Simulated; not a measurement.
# As2Fe2F4O4, r2SCAN: a self-consistent calculation at fixed positions

Program: an electronic-structure code (development build), plane waves with its own PAW datasets. The cell is a slab in vacuum. It was generated, and needn't be a real material.

## Input

Lengths are in Å, energies in eV and positions fractional. Keys for the starting density, mixing and convergence are left out.

```yaml
crystal:
  lattice:
    - [5.291922, 0.0, 0.0]
    - [-1.290965, 6.022847, 0.0]
    - [0.0, 0.0, 20.91764361]
  atoms:
    - { symbol: As, position: [0.264281, 0.813228, 0.52289324] }
    - { symbol: As, position: [0.755574, 0.931281, 0.44412336] }
    - { symbol: Fe, position: [0.0197, 0.213712, 0.59364448] }
    - { symbol: Fe, position: [0.522102, 0.373192, 0.48292047] }
    - { symbol: F, position: [0.179482, 0.338435, 0.43030166] }
    - { symbol: F, position: [0.337342, 0.368774, 0.56061118] }
    - { symbol: F, position: [0.820401, 0.396465, 0.54002965] }
    - { symbol: F, position: [0.692934, 0.369907, 0.40635552] }
    - { symbol: O, position: [0.982006, 0.007912, 0.52151333] }
    - { symbol: O, position: [0.531694, 0.673679, 0.48081668] }
    - { symbol: O, position: [0.045085, 0.733193, 0.44310074] }
    - { symbol: O, position: [0.468012, 0.060787, 0.48622587] }
kpoints:
  mp_grid: { grid: [4, 3, 1], shift: [0.5, 0.5, 0.0] }
magnetization:
  spin_polarized: false
scf:
  occupations: { method: fermi_dirac, width: 0.0306 }
  lower_state_search: "off"
hamiltonian:
  pseudopotentials: { kind: paw }
  xc: r2scan
efield:
  axis: 3
  dipole_correction: true
  amplitude: -0.161
basis:
  ecutwfc: 500
```

## Result

- Free energy: -24202.5704 eV per cell, -2016.8809 eV per atom (its zero depends on the PAW datasets)
- Energy extrapolated to zero smearing: -24202.5460 eV per cell
- Valence electrons: 114
- k-points at the start of the run: 6
- Spin: not polarised

Electrons near each atom are the smooth valence density's integral over a sphere (radii in Å: As 1.40, Fe 1.40, F 0.96, O 0.95). The spheres may overlap, only waves up to 11 Å⁻¹ are summed, and the values aren't ionic charges.

| Atom | Electrons |
|---|---|
| As 1 | 14.31 |
| As 2 | 13.95 |
| Fe 3 | 15.48 |
| Fe 4 | 16.57 |
| F 5 | 6.57 |
| F 6 | 6.76 |
| F 7 | 6.70 |
| F 8 | 6.63 |
| O 9 | 5.64 |
| O 10 | 5.73 |
| O 11 | 5.45 |
| O 12 | 5.75 |

Long-wave Fourier components of the smooth valence density, as its integral over the cell times exp(-iG·r), in electrons:

| h k l | d, Å | Re | Im |
|---|---|---|---|
| 0 0 1 | 20.918 | -106 | -1.05 |
| 0 0 2 | 10.459 | 85.3 | 2.65 |
| 0 0 3 | 6.973 | -57.1 | -4.87 |
| 0 1 0 | 6.023 | -0.23 | -17.9 |
| 0 1 1 | 5.788 | 6.67 | 15.8 |
| 0 1 -1 | 5.788 | -6.82 | 13.0 |
| 0 0 4 | 5.229 | 29.0 | 7.21 |
| 0 1 2 | 5.219 | -10.4 | -7.26 |
| 0 1 -2 | 5.219 | 12.2 | -3.63 |
| 1 0 0 | 5.174 | -0.59 | -0.31 |
| 1 0 1 | 5.023 | 10.8 | 8.97 |
| 1 0 -1 | 5.023 | -5.11 | -7.36 |
| 1 0 2 | 4.638 | -22.7 | -15.8 |
| 1 0 -2 | 4.638 | 5.21 | 11.6 |

This state isn't known to be the ground state.
